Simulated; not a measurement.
# Sb2Be2Hf2, RPBE: a self-consistent calculation at fixed positions

Program: an electronic-structure code (development build), plane waves with its own PAW datasets. The cell is a known structure type with other elements put in, at an estimated volume. It was generated, and needn't be a real material.

## Input

Lengths are in Å, energies in eV and positions fractional. Keys for the starting density, mixing and convergence are left out.

```yaml
crystal:
  lattice:
    - [4.149396, 0.0, 0.0]
    - [-2.074698, 3.593483, 0.0]
    - [0.0, 0.0, 9.332135]
  atoms:
    - { symbol: Sb, position: [0.3333, 0.6667, 0.25] }
    - { symbol: Sb, position: [0.6666, 0.3333, 0.75] }
    - { symbol: Be, position: [0.3333, 0.6667, 0.75] }
    - { symbol: Be, position: [0.6666, 0.3333, 0.25] }
    - { symbol: Hf, position: [0.0, 0.0, 0.0] }
    - { symbol: Hf, position: [0.0, 0.0, 0.5] }
kpoints:
  mp_grid: { grid: [5, 5, 2], shift: [0.0, 0.0, 0.0] }
magnetization:
  spin_polarized: false
scf:
  occupations: { method: fermi_dirac, width: 0.0191 }
  lower_state_search: "off"
hamiltonian:
  pseudopotentials: { kind: paw }
  xc: rpbe
basis:
  ecutwfc: 420
```

## Result

- Free energy: -44638.9370 eV per cell, -7439.8228 eV per atom (its zero depends on the PAW datasets)
- Energy extrapolated to zero smearing: -44638.9296 eV per cell
- Valence electrons: 86
- k-points at the start of the run: 18
- Spin: not polarised

Electrons near each atom are the smooth valence density's integral over a sphere (radii in Å: Sb 1.40, Be 1.31, Hf 1.40). The spheres may overlap, only waves up to 11 Å⁻¹ are summed, and the values aren't ionic charges.

| Atom | Electrons |
|---|---|
| Sb 1 | 13.23 |
| Sb 2 | 13.23 |
| Be 3 | 1.87 |
| Be 4 | 1.87 |
| Hf 5 | 23.57 |
| Hf 6 | 23.57 |

Long-wave Fourier components of the smooth valence density, as its integral over the cell times exp(-iG·r), in electrons:

| h k l | d, Å | Re | Im |
|---|---|---|---|
| 0 0 2 | 4.666 | 17.1 | 0.00 |
| 0 1 0 | 3.594 | 27.3 | 0.00 |
| 1 0 0 | 3.594 | 27.2 | 0.00 |
| 1 -1 0 | 3.594 | 27.2 | 0.00 |
| 0 1 1 | 3.353 | 15.5 | 0.00 |
| 0 1 -1 | 3.353 | -15.5 | 0.00 |
| 1 0 1 | 3.353 | -15.5 | 0.00 |
| 1 0 -1 | 3.353 | 15.5 | 0.00 |
| 1 -1 1 | 3.353 | 15.5 | 0.00 |
| 1 -1 -1 | 3.353 | -15.5 | 0.00 |
| 0 1 2 | 2.847 | 42.2 | 0.00 |
| 0 1 -2 | 2.847 | 42.2 | 0.00 |
| 1 0 2 | 2.847 | 42.2 | 0.00 |
| 1 0 -2 | 2.847 | 42.2 | 0.00 |

This state isn't known to be the ground state.
